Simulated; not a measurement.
# Be10Se10, PBE: a self-consistent calculation at fixed positions

Program: an electronic-structure code (development build), plane waves with its own PAW datasets. The cell is a slab in vacuum. It was generated, and needn't be a real material.

## Input

Lengths are in Å, energies in eV and positions fractional. Keys for the starting density, mixing and convergence are left out.

```yaml
crystal:
  lattice:
    - [3.559006, 0.0, 0.0]
    - [1.643874, -3.169492, 0.0]
    - [0.0, 0.0, 39.583441]
  atoms:
    - { symbol: Be, position: [0.130014, 0.083891, 0.030147] }
    - { symbol: Be, position: [0.504828, 0.458404, 0.102565] }
    - { symbol: Be, position: [0.829726, 0.765375, 0.178011] }
    - { symbol: Be, position: [0.293948, 0.051578, 0.25632] }
    - { symbol: Be, position: [0.611441, 0.400614, 0.325388] }
    - { symbol: Be, position: [0.030841, 0.694213, 0.403904] }
    - { symbol: Be, position: [0.347962, 0.05789, 0.478974] }
    - { symbol: Be, position: [0.736372, 0.348431, 0.555081] }
    - { symbol: Be, position: [0.134873, 0.631924, 0.630114] }
    - { symbol: Be, position: [0.524528, 0.958818, 0.705836] }
    - { symbol: Se, position: [0.452576, 0.469694, 0.046098] }
    - { symbol: Se, position: [0.860563, 0.772383, 0.120366] }
    - { symbol: Se, position: [0.17057, 0.123507, 0.1964] }
    - { symbol: Se, position: [0.602175, 0.417459, 0.269794] }
    - { symbol: Se, position: [0.990284, 0.728482, 0.35034] }
    - { symbol: Se, position: [0.342756, 0.054886, 0.422221] }
    - { symbol: Se, position: [0.713658, 0.341153, 0.499992] }
    - { symbol: Se, position: [0.069776, 0.69081, 0.572652] }
    - { symbol: Se, position: [0.397516, 0.036842, 0.647249] }
    - { symbol: Se, position: [0.812453, 0.287653, 0.720133] }
kpoints:
  mp_grid: { grid: [6, 6, 1], shift: [0.5, 0.5, 0.0] }
magnetization:
  spin_polarized: false
scf:
  occupations: { method: fermi_dirac }
  lower_state_search: "off"
hamiltonian:
  pseudopotentials: { kind: paw }
  xc: pbe
basis:
  ecutwfc: 420
```

## Result

- Free energy: -55630.4422 eV per cell, -2781.5221 eV per atom (its zero depends on the PAW datasets)
- Energy extrapolated to zero smearing: -55630.3679 eV per cell
- Valence electrons: 180
- k-points at the start of the run: 18
- Spin: not polarised

Electrons near each atom are the smooth valence density's integral over a sphere (radii in Å: Be 1.31, Se 1.40). The spheres may overlap, only waves up to 11 Å⁻¹ are summed, and the values aren't ionic charges.

| Atom | Electrons |
|---|---|
| Be 1 | 2.03 |
| Be 2 | 2.23 |
| Be 3 | 2.15 |
| Be 4 | 2.27 |
| Be 5 | 2.00 |
| Be 6 | 2.32 |
| Be 7 | 2.14 |
| Be 8 | 2.28 |
| Be 9 | 2.31 |
| Be 10 | 2.35 |
| Se 11 | 15.31 |
| Se 12 | 15.29 |
| Se 13 | 15.26 |
| Se 14 | 15.37 |
| Se 15 | 15.24 |
| Se 16 | 15.29 |
| Se 17 | 15.30 |
| Se 18 | 15.29 |
| Se 19 | 15.28 |
| Se 20 | 15.23 |

Long-wave Fourier components of the smooth valence density, as its integral over the cell times exp(-iG·r), in electrons:

| h k l | d, Å | Re | Im |
|---|---|---|---|
| 0 0 1 | 39.583 | -40.2 | -35.8 |
| 0 0 2 | 19.792 | -2.80 | -40.0 |
| 0 0 3 | 13.194 | 11.6 | -15.1 |
| 0 0 4 | 9.896 | -0.68 | 0.64 |
| 0 0 5 | 7.917 | -9.33 | -6.89 |
| 0 0 6 | 6.597 | -5.89 | -19.3 |
| 0 0 7 | 5.655 | 3.29 | -4.32 |
| 0 0 8 | 4.948 | 2.12 | -1.14 |
| 0 0 9 | 4.398 | -12.1 | -5.42 |
| 0 0 10 | 3.958 | -7.91 | -15.2 |
| 0 0 11 | 3.599 | 5.45 | -13.4 |
| 0 0 12 | 3.299 | -0.71 | -7.47 |
| 0 1 0 | 3.170 | -3.80 | -9.58 |
| 0 1 1 | 3.159 | -0.68 | 9.60 |

This state isn't known to be the ground state.
